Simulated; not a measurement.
# BaAlPH, r2SCAN: a self-consistent calculation at fixed positions

Program: an electronic-structure code (development build), plane waves with its own PAW datasets. The cell is a known structure type with other elements put in, at an estimated volume. It was generated, and needn't be a real material.

## Input

Lengths are in Å, energies in eV and positions fractional. Keys for the starting density, mixing and convergence are left out.

```yaml
crystal:
  lattice:
    - [2.174524, 3.766384, 0.0]
    - [-2.174524, 3.766384, 0.0]
    - [0.0, 0.0, 5.221112]
  atoms:
    - { symbol: Ba, position: [0.0, 0.0, 0.0] }
    - { symbol: Al, position: [0.66667, 0.66666, 0.5395] }
    - { symbol: P, position: [0.33333, 0.33334, 0.4551] }
    - { symbol: H, position: [0.66667, 0.66666, 0.8703] }
kpoints:
  mp_grid: { grid: [5, 5, 4], shift: [0.0, 0.0, 0.0] }
magnetization:
  spin_polarized: false
scf:
  occupations: { method: gaussian, width: 0.0931 }
  lower_state_search: "off"
hamiltonian:
  pseudopotentials: { kind: paw }
  xc: r2scan
basis:
  ecutwfc: 500
```

## Result

- Free energy: -7282.7294 eV per cell, -1820.6824 eV per atom (its zero depends on the PAW datasets)
- Energy extrapolated to zero smearing: -7282.7273 eV per cell
- Valence electrons: 19
- k-points at the start of the run: 17
- Spin: not polarised

Electrons near each atom are the smooth valence density's integral over a sphere (radii in Å: Ba 1.40, Al 1.40, P 1.39, H 0.66). The spheres may overlap, only waves up to 11 Å⁻¹ are summed, and the values aren't ionic charges.

| Atom | Electrons |
|---|---|
| Ba 1 | 7.37 |
| Al 2 | 2.10 |
| P 3 | 4.45 |
| H 4 | 0.70 |

Long-wave Fourier components of the smooth valence density, as its integral over the cell times exp(-iG·r), in electrons:

| h k l | d, Å | Re | Im |
|---|---|---|---|
| 0 0 1 | 5.221 | 2.03 | 0.02 |
| 0 1 0 | 3.766 | 2.54 | -0.74 |
| 1 0 0 | 3.766 | 2.54 | -0.74 |
| 1 1 0 | 3.766 | 2.54 | 0.74 |
| 0 1 1 | 3.055 | 3.36 | 1.54 |
| 0 1 -1 | 3.055 | 5.41 | 1.67 |
| 1 0 1 | 3.055 | 3.36 | 1.54 |
| 1 0 -1 | 3.055 | 5.41 | 1.67 |
| 1 1 1 | 3.055 | 5.41 | -1.67 |
| 1 1 -1 | 3.055 | 3.36 | -1.54 |
| 0 0 2 | 2.611 | 3.55 | 1.22 |
| 1 -1 0 | 2.175 | 2.48 | 0.00 |
| 1 2 0 | 2.175 | 2.48 | 0.00 |
| 2 1 0 | 2.175 | 2.48 | 0.00 |

This state isn't known to be the ground state.
